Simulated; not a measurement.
# Pr2Cs2Cd2Se6, a composed functional: a self-consistent calculation at fixed positions

Program: an electronic-structure code (development build), plane waves with its own PAW datasets. The cell is strained, with displaced atoms. It was generated, and needn't be a real material.

## Input

Lengths are in Å, energies in eV and positions fractional. Keys for the starting density, mixing and convergence are left out.

```yaml
crystal:
  lattice:
    - [4.308747, 0.143667, 0.030849]
    - [1.894671, -8.05491, -0.03236]
    - [-0.080373, -0.068872, -11.496004]
  atoms:
    - { symbol: Pr, position: [0.990205, 0.997212, 0.992194] }
    - { symbol: Pr, position: [0.977054, 0.984026, 0.511576] }
    - { symbol: Cs, position: [0.653874, 0.512389, 0.747902] }
    - { symbol: Cs, position: [0.252519, 0.494849, 0.264963] }
    - { symbol: Cd, position: [0.512597, 0.056127, 0.747134] }
    - { symbol: Cd, position: [0.541072, 0.937968, 0.254738] }
    - { symbol: Se, position: [0.051497, 0.869389, 0.750479] }
    - { symbol: Se, position: [0.964847, 0.140371, 0.255733] }
    - { symbol: Se, position: [0.34804, 0.251336, 0.939677] }
    - { symbol: Se, position: [0.643533, 0.749947, 0.462679] }
    - { symbol: Se, position: [0.652123, 0.753831, 0.05229] }
    - { symbol: Se, position: [0.418068, 0.246331, 0.565897] }
kpoints:
  mp_grid: { grid: [4, 3, 2], shift: [0.5, 0.5, 0.5] }
magnetization:
  spin_polarized: false
scf:
  occupations: { method: fermi_dirac, width: 0.0332 }
  lower_state_search: standard
hamiltonian:
  pseudopotentials: { kind: paw }
  xc: { exchange: r2scan, correlation: pbe }
basis:
  ecutwfc: 500
```

## Result

- Free energy: -74683.6435 eV per cell, -6223.6370 eV per atom (its zero depends on the PAW datasets)
- Energy extrapolated to zero smearing: -74683.6369 eV per cell
- Valence electrons: 180
- k-points at the start of the run: 12
- Spin: not polarised

Electrons near each atom are the smooth valence density's integral over a sphere (radii in Å: Pr 1.40, Cs 1.40, Cd 1.40, Se 1.40). The spheres may overlap, only waves up to 11 Å⁻¹ are summed, and the values aren't ionic charges.

| Atom | Electrons |
|---|---|
| Pr 1 | 10.33 |
| Pr 2 | 10.37 |
| Cs 3 | 6.71 |
| Cs 4 | 6.70 |
| Cd 5 | 18.81 |
| Cd 6 | 18.64 |
| Se 7 | 15.22 |
| Se 8 | 15.07 |
| Se 9 | 15.06 |
| Se 10 | 15.12 |
| Se 11 | 15.07 |
| Se 12 | 15.10 |

Long-wave Fourier components of the smooth valence density, as its integral over the cell times exp(-iG·r), in electrons:

| h k l | d, Å | Re | Im |
|---|---|---|---|
| 0 0 1 | 11.495 | -2.48 | 4.92 |
| 0 1 0 | 8.113 | 62.8 | 1.61 |
| 0 1 1 | 6.664 | 9.39 | 1.07 |
| 0 1 -1 | 6.594 | -10.2 | -3.21 |
| 0 0 2 | 5.747 | -12.4 | -0.92 |
| 0 1 2 | 4.715 | -18.5 | 3.79 |
| 0 1 -2 | 4.665 | -22.1 | 5.31 |
| 1 0 0 | 4.227 | -27.9 | 8.75 |
| 1 1 0 | 4.093 | -28.8 | 9.44 |
| 0 2 0 | 4.057 | -6.91 | 2.68 |
| 1 0 -1 | 3.988 | -8.68 | 1.11 |
| 1 0 1 | 3.946 | 17.6 | -9.73 |
| 1 1 -1 | 3.868 | 21.9 | -8.41 |
| 1 1 1 | 3.843 | -28.5 | 1.44 |

This state isn't known to be the ground state.
